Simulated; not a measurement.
# PtHgCl6Rb2, BLYP: a self-consistent calculation at fixed positions

Program: an electronic-structure code (development build), plane waves with its own PAW datasets. The cell is a known structure type with other elements put in, at an estimated volume. It was generated, and needn't be a real material.

## Input

Lengths are in Å, energies in eV and positions fractional. Keys for the starting density, mixing and convergence are left out.

```yaml
crystal:
  lattice:
    - [0.0, 7.39332, 0.0]
    - [7.39332, 0.0, 0.0]
    - [3.69666, 3.69666, -5.408703]
  atoms:
    - { symbol: Pt, position: [0.0, 0.0, 0.0] }
    - { symbol: Hg, position: [0.5, 0.5, 0.0] }
    - { symbol: Cl, position: [0.288, 0.288, 0.424] }
    - { symbol: Cl, position: [0.712, 0.712, 0.576] }
    - { symbol: Rb, position: [0.75, 0.25, 0.5] }
    - { symbol: Rb, position: [0.25, 0.75, 0.5] }
    - { symbol: Cl, position: [0.218, 0.218, 0.0] }
    - { symbol: Cl, position: [0.218, 0.782, 0.0] }
    - { symbol: Cl, position: [0.782, 0.782, 0.0] }
    - { symbol: Cl, position: [0.782, 0.218, 0.0] }
kpoints:
  mp_grid: { grid: [3, 3, 4], shift: [0.0, 0.0, 0.0] }
magnetization:
  spin_polarized: false
scf:
  occupations: { method: fermi_dirac, width: 0.0473 }
  lower_state_search: "off"
hamiltonian:
  pseudopotentials: { kind: paw }
  xc: blyp
basis:
  ecutwfc: 420
```

## Result

- Free energy: -39467.7810 eV per cell, -3946.7781 eV per atom (its zero depends on the PAW datasets)
- Energy extrapolated to zero smearing: -39467.7810 eV per cell
- Valence electrons: 98
- k-points at the start of the run: 14
- Spin: not polarised

Electrons near each atom are the smooth valence density's integral over a sphere (radii in Å: Pt 1.40, Hg 1.40, Cl 1.28, Rb 1.40). The spheres may overlap, only waves up to 11 Å⁻¹ are summed, and the values aren't ionic charges.

| Atom | Electrons |
|---|---|
| Pt 1 | 17.18 |
| Hg 2 | 18.65 |
| Cl 3 | 6.24 |
| Cl 4 | 6.24 |
| Rb 5 | 7.41 |
| Rb 6 | 7.41 |
| Cl 7 | 6.30 |
| Cl 8 | 6.30 |
| Cl 9 | 6.30 |
| Cl 10 | 6.30 |

Long-wave Fourier components of the smooth valence density, as its integral over the cell times exp(-iG·r), in electrons:

| h k l | d, Å | Re | Im |
|---|---|---|---|
| 0 1 0 | 6.104 | 0.18 | 0.00 |
| 0 1 1 | 6.104 | 0.18 | 0.00 |
| 1 0 0 | 6.104 | 0.18 | 0.00 |
| 1 0 1 | 6.104 | 0.18 | 0.00 |
| 0 0 1 | 5.409 | 31.4 | 0.00 |
| 1 1 1 | 5.228 | 30.6 | 0.00 |
| 1 -1 0 | 5.228 | 30.6 | 0.00 |
| 1 1 0 | 3.759 | 30.4 | 0.00 |
| 1 1 2 | 3.759 | 30.4 | 0.00 |
| 1 -1 1 | 3.759 | 30.4 | 0.00 |
| 1 -1 -1 | 3.759 | 30.4 | 0.00 |
| 0 2 1 | 3.697 | 29.8 | 0.00 |
| 2 0 1 | 3.697 | 29.8 | 0.00 |
| 0 1 2 | 3.241 | 6.50 | 0.00 |

This state isn't known to be the ground state.
